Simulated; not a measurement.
# InKRb2F6, PBE: a self-consistent calculation at fixed positions

Program: an electronic-structure code (development build), plane waves with its own PAW datasets. The cell matches entry 1529483 of the Crystallography Open Database, at 1.007 times its volume per atom.

## Input

Lengths are in Å, energies in eV and positions fractional. Keys for the starting density, mixing and convergence are left out.

```yaml
crystal:
  lattice:
    - [0.0, 6.436088, 0.0]
    - [6.436088, 0.0, 0.0]
    - [3.218044, 3.218044, -4.561006]
  atoms:
    - { symbol: In, position: [0.0, 0.0, 0.0] }
    - { symbol: K, position: [0.5, 0.5, 0.0] }
    - { symbol: Rb, position: [0.75, 0.25, 0.5] }
    - { symbol: Rb, position: [0.25, 0.75, 0.5] }
    - { symbol: F, position: [0.261, 0.807, 1.0] }
    - { symbol: F, position: [0.807, 0.739, 0.0] }
    - { symbol: F, position: [0.739, 0.193, 0.0] }
    - { symbol: F, position: [0.193, 0.261, 0.0] }
    - { symbol: F, position: [0.214, 0.214, 0.572] }
    - { symbol: F, position: [0.786, 0.786, 0.428] }
kpoints:
  mp_grid: { grid: [4, 4, 4], shift: [0.0, 0.0, 0.5] }
magnetization:
  spin_polarized: false
scf:
  occupations: { method: fermi_dirac }
  lower_state_search: "off"
hamiltonian:
  pseudopotentials: { kind: paw }
  xc: pbe
basis:
  ecutwfc: 420
```

## Result

- Free energy: -18530.8045 eV per cell, -1853.0804 eV per atom (its zero depends on the PAW datasets)
- Energy extrapolated to zero smearing: -18530.8045 eV per cell
- Valence electrons: 82
- k-points at the start of the run: 12
- Spin: not polarised

Electrons near each atom are the smooth valence density's integral over a sphere (radii in Å: In 1.40, K 1.40, Rb 1.40, F 0.96). The spheres may overlap, only waves up to 11 Å⁻¹ are summed, and the values aren't ionic charges.

| Atom | Electrons |
|---|---|
| In 1 | 11.98 |
| K 2 | 7.92 |
| Rb 3 | 7.44 |
| Rb 4 | 7.44 |
| F 5 | 6.71 |
| F 6 | 6.71 |
| F 7 | 6.71 |
| F 8 | 6.71 |
| F 9 | 6.74 |
| F 10 | 6.74 |

Long-wave Fourier components of the smooth valence density, as its integral over the cell times exp(-iG·r), in electrons:

| h k l | d, Å | Re | Im |
|---|---|---|---|
| 0 1 0 | 5.259 | 9.86 | 0.00 |
| 0 1 1 | 5.259 | 9.86 | 0.00 |
| 1 0 0 | 5.259 | 9.86 | 0.00 |
| 1 0 1 | 5.259 | 9.86 | 0.00 |
| 0 0 1 | 4.561 | 18.5 | 0.00 |
| 1 1 1 | 4.551 | 16.4 | 0.00 |
| 1 -1 0 | 4.551 | 16.4 | 0.00 |
| 1 1 0 | 3.222 | 11.5 | 0.00 |
| 1 1 2 | 3.222 | 11.5 | 0.00 |
| 1 -1 1 | 3.222 | 11.5 | 0.00 |
| 1 -1 -1 | 3.222 | 11.5 | 0.00 |
| 0 2 1 | 3.218 | 13.8 | 0.00 |
| 2 0 1 | 3.218 | 13.8 | 0.00 |
| 0 1 2 | 2.749 | -1.36 | 0.00 |

This state isn't known to be the ground state.
